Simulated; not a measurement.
# Al3Y3Ge2Ni, a composed functional: a self-consistent calculation at fixed positions

Program: an electronic-structure code (development build), plane waves with its own PAW datasets. The cell is strained, with displaced atoms. It was generated, and needn't be a real material.

## Input

Lengths are in Å, energies in eV and positions fractional. Keys for the starting density, mixing and convergence are left out.

```yaml
crystal:
  lattice:
    - [6.95448, -0.084882, 0.009058]
    - [-0.084882, 6.915544, -0.024748]
    - [0.005419, -0.014805, 4.101761]
  atoms:
    - { symbol: Al, position: [0.221644, 0.985357, 0.528773] }
    - { symbol: Al, position: [0.798033, 0.812057, 0.482121] }
    - { symbol: Al, position: [0.015146, 0.216597, 0.444838] }
    - { symbol: "Y", position: [0.597456, 0.988606, 0.969186] }
    - { symbol: "Y", position: [0.414499, 0.415262, 0.982625] }
    - { symbol: "Y", position: [0.983237, 0.607001, 0.010763] }
    - { symbol: Ge, position: [0.331122, 0.685594, 0.495974] }
    - { symbol: Ge, position: [0.673244, 0.344947, 0.524376] }
    - { symbol: Ni, position: [0.003822, 0.014856, 0.984581] }
kpoints:
  mp_grid: { grid: [3, 3, 5], shift: [0.5, 0.0, 0.0] }
magnetization:
  spin_polarized: false
scf:
  occupations: { method: fermi_dirac, width: 0.0179 }
  lower_state_search: "off"
hamiltonian:
  pseudopotentials: { kind: paw }
  xc: { exchange: r2scan, correlation: pbesol }
basis:
  ecutwfc: 500
```

## Result

- Free energy: -27693.4747 eV per cell, -3077.0527 eV per atom (its zero depends on the PAW datasets)
- Energy extrapolated to zero smearing: -27693.4712 eV per cell
- Valence electrons: 88
- k-points at the start of the run: 23
- Spin: not polarised

Electrons near each atom are the smooth valence density's integral over a sphere (radii in Å: Al 1.40, Y 1.40, Ge 1.40, Ni 1.38). The spheres may overlap, only waves up to 11 Å⁻¹ are summed, and the values aren't ionic charges.

| Atom | Electrons |
|---|---|
| Al 1 | 2.44 |
| Al 2 | 2.18 |
| Al 3 | 2.30 |
| Y 4 | 8.88 |
| Y 5 | 8.92 |
| Y 6 | 8.87 |
| Ge 7 | 13.16 |
| Ge 8 | 13.02 |
| Ni 9 | 17.71 |

Long-wave Fourier components of the smooth valence density, as its integral over the cell times exp(-iG·r), in electrons:

| h k l | d, Å | Re | Im |
|---|---|---|---|
| 1 0 0 | 6.953 | 1.71 | 1.11 |
| 0 1 0 | 6.914 | 2.18 | 1.50 |
| 1 -1 0 | 4.964 | 1.63 | -0.39 |
| 1 1 0 | 4.844 | 29.7 | 8.59 |
| 0 0 1 | 4.102 | 9.89 | 4.25 |
| 0 1 -1 | 3.539 | 17.1 | -2.99 |
| 1 0 1 | 3.537 | 17.6 | -0.76 |
| 1 0 -1 | 3.529 | 21.1 | 2.34 |
| 0 1 1 | 3.517 | 21.2 | 0.26 |
| 2 0 0 | 3.476 | 13.2 | 0.53 |
| 0 2 0 | 3.457 | 12.8 | 0.20 |
| 1 -1 1 | 3.173 | 22.1 | 2.05 |
| 1 -1 -1 | 3.151 | 20.3 | 0.69 |
| 2 -1 0 | 3.137 | 27.1 | -9.34 |

This state isn't known to be the ground state.
